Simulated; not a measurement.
# Ir4B4, r2SCAN: a self-consistent calculation at fixed positions

Program: an electronic-structure code (development build), plane waves with its own PAW datasets. The cell is a known structure type with other elements put in, at an estimated volume. It was generated, and needn't be a real material.

## Input

Lengths are in Å, energies in eV and positions fractional. Keys for the starting density, mixing and convergence are left out.

```yaml
crystal:
  lattice:
    - [4.217087, 0.0, 0.0]
    - [0.0, 5.600352, 0.0]
    - [0.0, 0.0, 3.243995]
  atoms:
    - { symbol: Ir, position: [0.125, 0.18, 0.25] }
    - { symbol: Ir, position: [0.875, 0.82, 0.75] }
    - { symbol: Ir, position: [0.625, 0.32, 0.75] }
    - { symbol: Ir, position: [0.375, 0.68, 0.25] }
    - { symbol: B, position: [0.64, 0.037, 0.25] }
    - { symbol: B, position: [0.36, 0.963, 0.75] }
    - { symbol: B, position: [0.14, 0.463, 0.75] }
    - { symbol: B, position: [0.86, 0.537, 0.25] }
kpoints:
  mp_grid: { grid: [4, 3, 6], shift: [0.0, 0.0, 0.5] }
magnetization:
  spin_polarized: false
scf:
  occupations: { method: fermi_dirac, width: 0.0168 }
  lower_state_search: "off"
hamiltonian:
  pseudopotentials: { kind: paw }
  xc: r2scan
basis:
  ecutwfc: 500
```

## Result

- Free energy: -48420.8691 eV per cell, -6052.6086 eV per atom (its zero depends on the PAW datasets)
- Energy extrapolated to zero smearing: -48420.8684 eV per cell
- Valence electrons: 80
- k-points at the start of the run: 18
- Spin: not polarised

Electrons near each atom are the smooth valence density's integral over a sphere (radii in Å: Ir 1.40, B 1.15). The spheres may overlap, only waves up to 11 Å⁻¹ are summed, and the values aren't ionic charges.

| Atom | Electrons |
|---|---|
| Ir 1 | 16.60 |
| Ir 2 | 16.60 |
| Ir 3 | 16.60 |
| Ir 4 | 16.60 |
| B 5 | 3.27 |
| B 6 | 3.27 |
| B 7 | 3.27 |
| B 8 | 3.27 |

Long-wave Fourier components of the smooth valence density, as its integral over the cell times exp(-iG·r), in electrons:

| h k l | d, Å | Re | Im |
|---|---|---|---|
| 1 1 0 | 3.369 | 9.44 | 0.00 |
| 1 -1 0 | 3.369 | 9.44 | 0.00 |
| 0 2 0 | 2.800 | -19.5 | 0.00 |
| 1 0 1 | 2.571 | -20.6 | 0.00 |
| 1 0 -1 | 2.571 | 20.6 | 0.00 |
| 1 1 1 | 2.337 | -18.5 | 0.00 |
| 1 1 -1 | 2.337 | 18.5 | 0.00 |
| 1 -1 1 | 2.337 | 18.5 | 0.00 |
| 1 -1 -1 | 2.337 | -18.5 | 0.00 |
| 1 2 0 | 2.333 | -15.0 | 0.00 |
| 1 -2 0 | 2.333 | 15.0 | 0.00 |
| 0 2 1 | 2.120 | -20.5 | 0.00 |
| 0 2 -1 | 2.120 | 20.5 | 0.00 |
| 2 0 0 | 2.108 | -0.59 | 0.00 |

This state isn't known to be the ground state.
